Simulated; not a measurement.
# K2CdSe2O6, PBEsol: a self-consistent calculation at fixed positions

Program: an electronic-structure code (development build), plane waves with its own PAW datasets. The cell is disordered. It was generated, and needn't be a real material.

## Input

Lengths are in Å, energies in eV and positions fractional. Keys for the starting density, mixing and convergence are left out.

```yaml
crystal:
  lattice:
    - [6.554837, 0.824374, 0.498812]
    - [-0.225225, 6.03597, -0.446399]
    - [-0.696471, -0.171663, 4.950269]
  atoms:
    - { symbol: K, position: [0.760114, 0.273687, 0.290444] }
    - { symbol: K, position: [0.119514, 0.470764, 0.864704] }
    - { symbol: Cd, position: [0.581749, 0.625467, 0.79137] }
    - { symbol: Se, position: [0.113763, 0.977332, 0.999863] }
    - { symbol: Se, position: [0.307406, 0.217628, 0.361357] }
    - { symbol: O, position: [0.117165, 0.743638, 0.441197] }
    - { symbol: O, position: [0.61599, 0.974336, 0.610751] }
    - { symbol: O, position: [0.49895, 0.233141, 0.80372] }
    - { symbol: O, position: [0.862173, 0.793498, 0.619826] }
    - { symbol: O, position: [0.342208, 0.904293, 0.581822] }
    - { symbol: O, position: [0.078772, 0.049234, 0.568518] }
kpoints:
  mp_grid: { grid: [3, 3, 4], shift: [0.0, 0.5, 0.5] }
magnetization:
  spin_polarized: false
scf:
  occupations: { method: methfessel_paxton, width: 0.1867 }
  lower_state_search: "off"
hamiltonian:
  pseudopotentials: { kind: paw }
  xc: pbesol
basis:
  ecutwfc: 420
```

## Result

- Free energy: -25409.9470 eV per cell, -2309.9952 eV per atom (its zero depends on the PAW datasets)
- Energy extrapolated to zero smearing: -25409.9497 eV per cell
- Valence electrons: 106
- k-points at the start of the run: 18
- Spin: not polarised

Electrons near each atom are the smooth valence density's integral over a sphere (radii in Å: K 1.40, Cd 1.40, Se 1.40, O 0.95). The spheres may overlap, only waves up to 11 Å⁻¹ are summed, and the values aren't ionic charges.

| Atom | Electrons |
|---|---|
| K 1 | 7.87 |
| K 2 | 7.92 |
| Cd 3 | 18.56 |
| Se 4 | 14.75 |
| Se 5 | 14.76 |
| O 6 | 5.26 |
| O 7 | 5.28 |
| O 8 | 5.32 |
| O 9 | 5.30 |
| O 10 | 5.32 |
| O 11 | 5.36 |

Long-wave Fourier components of the smooth valence density, as its integral over the cell times exp(-iG·r), in electrons:

| h k l | d, Å | Re | Im |
|---|---|---|---|
| 1 0 0 | 6.591 | -3.96 | -15.0 |
| 0 1 0 | 6.008 | 13.3 | -0.40 |
| 0 0 1 | 4.967 | -8.60 | 19.6 |
| 1 1 0 | 4.617 | 2.51 | -11.1 |
| 1 -1 0 | 4.282 | 22.2 | -17.4 |
| 1 0 -1 | 4.086 | 15.7 | 13.0 |
| 0 1 -1 | 4.025 | 15.3 | 9.50 |
| 1 0 1 | 3.858 | -4.75 | -12.0 |
| 0 1 1 | 3.658 | -29.8 | -5.80 |
| 1 1 -1 | 3.597 | 5.01 | -7.57 |
| 2 0 0 | 3.296 | 0.92 | -24.7 |
| 1 -1 1 | 3.293 | -3.01 | 11.8 |
| 1 1 1 | 3.201 | 19.9 | -8.63 |
| 1 -1 -1 | 3.196 | 14.0 | -8.61 |

This state isn't known to be the ground state.
